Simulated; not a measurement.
# Be2Ir2Cd3N6Cl6, LDA: a self-consistent calculation at fixed positions

Program: an electronic-structure code (development build), plane waves with its own PAW datasets. The cell is a stack of two films. It was generated, and needn't be a real material.

## Input

Lengths are in Å, energies in eV and positions fractional. Keys for the starting density, mixing and convergence are left out.

```yaml
crystal:
  lattice:
    - [3.856787, 0.036183, 0.030306]
    - [-0.05158, -5.381303, 0.023972]
    - [0.181659, -0.1008, 22.617309]
  atoms:
    - { symbol: Be, position: [0.217856, 0.729355, 0.031911] }
    - { symbol: Be, position: [0.702578, 0.406389, 0.068678] }
    - { symbol: Ir, position: [0.229394, 0.224156, 0.024518] }
    - { symbol: Ir, position: [0.71608, 0.8748, 0.065115] }
    - { symbol: Cd, position: [0.787651, 0.792166, 0.246243] }
    - { symbol: Cd, position: [0.817228, 0.82351, 0.538517] }
    - { symbol: Cd, position: [0.808234, 0.805807, 0.834961] }
    - { symbol: "N", position: [0.83636, 0.576535, 0.171332] }
    - { symbol: "N", position: [0.794611, 0.583335, 0.470191] }
    - { symbol: "N", position: [0.763953, 0.576787, 0.755185] }
    - { symbol: "N", position: [0.799824, 0.051142, 0.319289] }
    - { symbol: "N", position: [0.790818, 0.066838, 0.610732] }
    - { symbol: "N", position: [0.852877, 0.038101, 0.910124] }
    - { symbol: Cl, position: [0.288989, 0.575077, 0.313666] }
    - { symbol: Cl, position: [0.321402, 0.619653, 0.606001] }
    - { symbol: Cl, position: [0.316498, 0.649863, 0.905307] }
    - { symbol: Cl, position: [0.296264, 0.014242, 0.172444] }
    - { symbol: Cl, position: [0.282532, 0.040579, 0.471582] }
    - { symbol: Cl, position: [0.32846, 0.034882, 0.761421] }
kpoints:
  mp_grid: { grid: [5, 4, 1], shift: [0.0, 0.0, 0.0] }
magnetization:
  spin_polarized: false
scf:
  occupations: { method: fermi_dirac }
  lower_state_search: "off"
hamiltonian:
  pseudopotentials: { kind: paw }
  xc: lda
basis:
  ecutwfc: 420
```

## Result

- Free energy: -56325.4484 eV per cell, -2964.4973 eV per atom (its zero depends on the PAW datasets)
- Energy extrapolated to zero smearing: -56324.7805 eV per cell
- Valence electrons: 170
- k-points at the start of the run: 11
- Spin: not polarised

Electrons near each atom are the smooth valence density's integral over a sphere (radii in Å: Be 1.31, Ir 1.40, Cd 1.40, N 1.02, Cl 1.28). The spheres may overlap, only waves up to 11 Å⁻¹ are summed, and the values aren't ionic charges.

| Atom | Electrons |
|---|---|
| Be 1 | 1.97 |
| Be 2 | 1.66 |
| Ir 3 | 15.61 |
| Ir 4 | 15.72 |
| Cd 5 | 18.81 |
| Cd 6 | 18.92 |
| Cd 7 | 18.78 |
| N 8 | 4.25 |
| N 9 | 4.19 |
| N 10 | 4.11 |
| N 11 | 4.12 |
| N 12 | 4.15 |
| N 13 | 4.18 |
| Cl 14 | 5.98 |
| Cl 15 | 5.98 |
| Cl 16 | 6.04 |
| Cl 17 | 6.00 |
| Cl 18 | 5.98 |
| Cl 19 | 5.95 |

Long-wave Fourier components of the smooth valence density, as its integral over the cell times exp(-iG·r), in electrons:

| h k l | d, Å | Re | Im |
|---|---|---|---|
| 0 0 1 | 22.614 | 17.5 | -6.13 |
| 0 0 2 | 11.307 | 10.0 | -8.24 |
| 0 0 3 | 7.538 | -21.3 | 15.9 |
| 0 0 4 | 5.654 | 25.8 | -45.2 |
| 0 1 0 | 5.380 | 34.1 | 54.6 |
| 0 1 1 | 5.245 | 6.02 | -9.67 |
| 0 1 -1 | 5.224 | 7.17 | -9.23 |
| 0 1 2 | 4.876 | 3.47 | -21.3 |
| 0 1 -2 | 4.841 | 11.7 | -10.7 |
| 0 0 5 | 4.523 | 1.68 | -25.4 |
| 0 1 3 | 4.398 | -36.6 | -36.8 |
| 0 1 -3 | 4.361 | 16.8 | -35.1 |
| 0 1 4 | 3.915 | 28.7 | -13.1 |
| 0 1 -4 | 3.880 | -15.5 | 18.6 |

This state isn't known to be the ground state.
